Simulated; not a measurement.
# Ca4Cd2As4, PBE: a self-consistent calculation at fixed positions

Program: an electronic-structure code (development build), plane waves with its own PAW datasets. The cell matches entry 4326002 of the Crystallography Open Database, at 0.987 times its volume per atom.

## Input

Lengths are in Å, energies in eV and positions fractional. Keys for the starting density, mixing and convergence are left out.

```yaml
crystal:
  lattice:
    - [4.296944, 0.0, 0.0]
    - [2.148472, -8.21614, 0.0]
    - [0.0, 0.0, -7.109774]
  atoms:
    - { symbol: Ca, position: [0.30024, 0.39952, 0.4339] }
    - { symbol: Ca, position: [0.69976, 0.60048, 0.9339] }
    - { symbol: Ca, position: [0.46813, 0.06374, 0.77097] }
    - { symbol: Ca, position: [0.53187, 0.93626, 0.27097] }
    - { symbol: Cd, position: [0.09918, 0.80164, 0.60716] }
    - { symbol: Cd, position: [0.90082, 0.19836, 0.10716] }
    - { symbol: As, position: [0.06407, 0.87186, 0.98353] }
    - { symbol: As, position: [0.93593, 0.12814, 0.48353] }
    - { symbol: As, position: [0.32003, 0.35994, 0.99999] }
    - { symbol: As, position: [0.67997, 0.64006, 0.49999] }
kpoints:
  mp_grid: { grid: [4, 3, 3], shift: [0.5, 0.0, 0.0] }
magnetization:
  spin_polarized: false
scf:
  occupations: { method: fermi_dirac }
  lower_state_search: "off"
hamiltonian:
  pseudopotentials: { kind: paw }
  xc: pbe
basis:
  ecutwfc: 420
```

## Result

- Free energy: -43210.3224 eV per cell, -4321.0322 eV per atom (its zero depends on the PAW datasets)
- Energy extrapolated to zero smearing: -43210.3223 eV per cell
- Valence electrons: 140
- k-points at the start of the run: 12
- Spin: not polarised

Electrons near each atom are the smooth valence density's integral over a sphere (radii in Å: Ca 1.40, Cd 1.40, As 1.40). The spheres may overlap, only waves up to 11 Å⁻¹ are summed, and the values aren't ionic charges.

| Atom | Electrons |
|---|---|
| Ca 1 | 8.40 |
| Ca 2 | 8.40 |
| Ca 3 | 8.49 |
| Ca 4 | 8.49 |
| Cd 5 | 18.85 |
| Cd 6 | 18.85 |
| As 7 | 14.13 |
| As 8 | 14.13 |
| As 9 | 14.15 |
| As 10 | 14.15 |

Long-wave Fourier components of the smooth valence density, as the integral over the cell of the density times exp(-iG·r), in electrons:

| h k l | d, Å | Re | Im |
|---|---|---|---|
| 0 1 0 | 8.216 | 15.6 | 0.00 |
| 0 1 1 | 5.376 | -20.1 | -19.4 |
| 0 1 -1 | 5.376 | 20.1 | -19.4 |
| 1 0 0 | 4.157 | 19.8 | 0.00 |
| 1 1 0 | 4.157 | 19.8 | 0.00 |
| 0 2 0 | 4.108 | -16.9 | 0.00 |
| 1 0 1 | 3.589 | 9.35 | -4.84 |
| 1 0 -1 | 3.589 | -9.35 | -4.84 |
| 1 1 1 | 3.589 | -9.35 | 4.84 |
| 1 1 -1 | 3.589 | 9.35 | 4.84 |
| 0 2 1 | 3.557 | 0.44 | 18.1 |
| 0 2 -1 | 3.557 | -0.44 | 18.1 |
| 0 0 2 | 3.555 | 47.3 | -11.6 |
| 1 2 0 | 3.381 | 20.1 | 0.00 |

This state isn't known to be the ground state.
